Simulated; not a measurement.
# GaNi2Hf, ωPBEh: a self-consistent calculation at fixed positions

Program: an electronic-structure code (development build), plane waves with its own PAW datasets. The cell is strained, with displaced atoms. It was generated, and needn't be a real material.

## Input

Lengths are in Å, energies in eV and positions fractional. Keys for the starting density, mixing and convergence are left out.

```yaml
crystal:
  lattice:
    - [0.010093, 3.030334, 3.020968]
    - [2.92075, -0.013496, 3.044557]
    - [2.935562, 3.068734, -0.028307]
  atoms:
    - { symbol: Ga, position: [0.939638, 0.057696, 0.034329] }
    - { symbol: Ni, position: [0.232807, 0.287028, 0.252186], spin: 2.0 }
    - { symbol: Ni, position: [0.758964, 0.764776, 0.736717], spin: 2.0 }
    - { symbol: Hf, position: [0.500418, 0.519473, 0.513131] }
kpoints:
  mp_grid: { grid: [5, 5, 5], shift: [0, 0, 0] }
magnetization:
  spin_polarized: true
scf:
  occupations: { method: fermi_dirac, width: 0.0517 }
hamiltonian:
  pseudopotentials: { kind: paw }
  xc: wpbeh
basis:
  ecutwfc: 420
```

## Result

- Free energy: -31174.2162 eV per cell, -7793.5541 eV per atom (its zero depends on the PAW datasets)
- Energy extrapolated to zero smearing: -31174.2131 eV per cell
- Valence electrons: 75
- k-points at the start of the run: 63
- Spin: collinear
- Total spin moment of the cell: about -0.9 μB

Electrons near each atom are the smooth valence density's integral over a sphere (radii in Å: Ga 1.40, Ni 1.38, Hf 1.40). The spheres may overlap, only waves up to 11 Å⁻¹ are summed, and the values aren't ionic charges. The spin moments are the program's own, from other spheres that don't overlap.

| Atom | Electrons | Spin moment, μB |
|---|---|---|
| Ga 1 | 12.40 | -0.02 |
| Ni 2 | 18.00 | -0.50 |
| Ni 3 | 17.98 | -0.50 |
| Hf 4 | 24.23 | 0.00 |

Long-wave Fourier components of the smooth valence density, as the integral over the cell of the density times exp(-iG·r), in electrons:

| h k l | d, Å | Re | Im |
|---|---|---|---|
| 0 0 1 | 3.503 | -10.8 | -0.59 |
| 0 1 0 | 3.479 | -11.7 | -0.85 |
| 1 1 1 | 3.461 | -7.84 | 1.85 |
| 1 0 0 | 3.445 | -7.39 | 3.75 |
| 1 0 1 | 3.056 | -0.94 | -1.68 |
| 1 1 0 | 3.047 | -0.71 | 1.74 |
| 0 1 1 | 2.923 | -2.46 | -4.97 |
| 0 1 -1 | 2.176 | 42.5 | -6.01 |
| 2 1 1 | 2.139 | 41.9 | -3.08 |
| 1 1 2 | 2.121 | 40.9 | -8.07 |
| 1 0 -1 | 2.111 | 40.5 | 4.87 |
| 1 2 1 | 2.108 | 39.3 | -13.7 |
| 1 -1 0 | 2.104 | 39.2 | 10.4 |
| 1 0 2 | 1.848 | -4.06 | 1.51 |

This state isn't known to be the ground state.
